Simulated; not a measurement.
# Ce2Cr2Ge6, PBE: a self-consistent calculation at fixed positions

Program: an electronic-structure code (development build), plane waves with its own PAW datasets. The cell is a slab in vacuum. It was generated, and needn't be a real material.

## Input

Lengths are in Å, energies in eV and positions fractional. Keys for the starting density, mixing and convergence are left out.

```yaml
crystal:
  lattice:
    - [5.653393, 0.0, 0.0]
    - [-0.066588, 6.145006, 0.0]
    - [0.0, 0.0, 17.161152]
  atoms:
    - { symbol: Ce, position: [0.722525, 0.257835, 0.056547] }
    - { symbol: Ce, position: [0.246737, 0.253692, 0.261918] }
    - { symbol: Cr, position: [0.98073, 0.742349, 0.157168] }
    - { symbol: Cr, position: [0.494852, 0.757247, 0.144948] }
    - { symbol: Ge, position: [0.229724, 0.745211, 0.282599] }
    - { symbol: Ge, position: [0.786777, 0.489525, 0.214863] }
    - { symbol: Ge, position: [0.224157, 0.429124, 0.087106] }
    - { symbol: Ge, position: [0.737159, 0.760819, 0.033205] }
    - { symbol: Ge, position: [0.26519, 0.019973, 0.095198] }
    - { symbol: Ge, position: [0.739492, 0.0139, 0.217132] }
kpoints:
  mp_grid: { grid: [3, 3, 1], shift: [0.5, 0.5, 0.0] }
magnetization:
  spin_polarized: false
scf:
  occupations: { method: fermi_dirac }
  lower_state_search: "off"
hamiltonian:
  pseudopotentials: { kind: paw }
  xc: pbe
basis:
  ecutwfc: 420
```

## Result

- Free energy: -45675.0547 eV per cell, -4567.5055 eV per atom (its zero depends on the PAW datasets)
- Energy extrapolated to zero smearing: -45674.7222 eV per cell
- Valence electrons: 136
- k-points at the start of the run: 5
- Spin: not polarised

Electrons near each atom are the smooth valence density's integral over a sphere (radii in Å: Ce 1.40, Cr 1.40, Ge 1.40). The spheres may overlap, only waves up to 11 Å⁻¹ are summed, and the values aren't ionic charges.

| Atom | Electrons |
|---|---|
| Ce 1 | 9.37 |
| Ce 2 | 9.31 |
| Cr 3 | 13.79 |
| Cr 4 | 13.60 |
| Ge 5 | 12.75 |
| Ge 6 | 13.13 |
| Ge 7 | 12.92 |
| Ge 8 | 12.91 |
| Ge 9 | 13.10 |
| Ge 10 | 12.95 |

Long-wave Fourier components of the smooth valence density, as its integral over the cell times exp(-iG·r), in electrons:

| h k l | d, Å | Re | Im |
|---|---|---|---|
| 0 0 1 | 17.161 | 65.8 | -96.3 |
| 0 0 2 | 8.581 | -24.2 | -65.6 |
| 0 1 0 | 6.145 | 0.88 | 23.3 |
| 0 1 1 | 5.785 | 18.3 | 9.58 |
| 0 1 -1 | 5.785 | -16.5 | 10.6 |
| 0 0 3 | 5.720 | -18.7 | -7.99 |
| 1 0 0 | 5.653 | 2.01 | 0.89 |
| 1 0 1 | 5.369 | -5.77 | 4.34 |
| 1 0 -1 | 5.369 | 1.21 | 11.8 |
| 0 1 2 | 4.996 | 11.7 | -8.25 |
| 0 1 -2 | 4.996 | -11.1 | -5.55 |
| 1 0 2 | 4.721 | -1.45 | 4.78 |
| 1 0 -2 | 4.721 | -11.2 | 2.62 |
| 0 0 4 | 4.290 | 5.70 | -12.3 |

This state isn't known to be the ground state.
